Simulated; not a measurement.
# PtF6Zn, r2SCAN: a self-consistent calculation at fixed positions

Program: an electronic-structure code (development build), plane waves with its own PAW datasets. The cell is strained, with displaced atoms. It was generated, and needn't be a real material.

## Input

Lengths are in Å, energies in eV and positions fractional. Keys for the starting density, mixing and convergence are left out.

```yaml
crystal:
  lattice:
    - [2.610276, 4.239123, -0.093412]
    - [-2.67983, 4.27928, -0.056263]
    - [-0.011179, -2.919405, 4.683481]
  atoms:
    - { symbol: Pt, position: [0.024762, 0.959748, 0.994191] }
    - { symbol: F, position: [0.310798, 0.624673, 0.759002] }
    - { symbol: F, position: [0.887447, 0.223382, 0.731832] }
    - { symbol: F, position: [0.687847, 0.875483, 0.729701] }
    - { symbol: F, position: [0.776519, 0.376379, 0.23909] }
    - { symbol: F, position: [0.076735, 0.790856, 0.200819] }
    - { symbol: F, position: [0.373915, 0.146975, 0.240889] }
    - { symbol: Zn, position: [0.47245, 0.464827, 0.469469] }
kpoints:
  mp_grid: { grid: [4, 4, 4], shift: [0.0, 0.5, 0.5] }
magnetization:
  spin_polarized: false
scf:
  occupations: { method: fermi_dirac }
  lower_state_search: "off"
hamiltonian:
  pseudopotentials: { kind: paw }
  xc: r2scan
basis:
  ecutwfc: 500
```

## Result

- Free energy: -20713.5489 eV per cell, -2589.1936 eV per atom (its zero depends on the PAW datasets)
- Energy extrapolated to zero smearing: -20713.5478 eV per cell
- Valence electrons: 72
- k-points at the start of the run: 32
- Spin: not polarised

Electrons near each atom are the smooth valence density's integral over a sphere (radii in Å: Pt 1.40, F 0.96, Zn 1.40). The spheres may overlap, only waves up to 11 Å⁻¹ are summed, and the values aren't ionic charges.

| Atom | Electrons |
|---|---|
| Pt 1 | 18.81 |
| F 2 | 6.75 |
| F 3 | 6.74 |
| F 4 | 6.92 |
| F 5 | 6.66 |
| F 6 | 7.15 |
| F 7 | 6.92 |
| Zn 8 | 12.41 |

Long-wave Fourier components of the smooth valence density, as the integral over the cell of the density times exp(-iG·r), in electrons:

| h k l | d, Å | Re | Im |
|---|---|---|---|
| 0 0 1 | 4.631 | 5.77 | -1.05 |
| 0 1 0 | 4.296 | 5.50 | 0.38 |
| 1 0 0 | 4.209 | 5.96 | -0.78 |
| 1 1 -1 | 4.111 | 6.15 | -3.22 |
| 1 0 -1 | 3.807 | 27.4 | -2.98 |
| 0 1 -1 | 3.802 | 26.9 | 4.37 |
| 1 1 0 | 3.574 | 26.3 | 5.69 |
| 0 1 1 | 2.748 | 11.0 | 7.53 |
| 1 1 -2 | 2.739 | 11.8 | 1.01 |
| 1 0 1 | 2.700 | 13.6 | -1.69 |
| 1 -1 0 | 2.645 | 9.28 | -3.34 |
| 1 2 -1 | 2.518 | 1.35 | 10.0 |
| 2 1 -1 | 2.484 | 0.89 | 10.8 |
| 1 0 -2 | 2.392 | -1.13 | 0.07 |

This state isn't known to be the ground state.
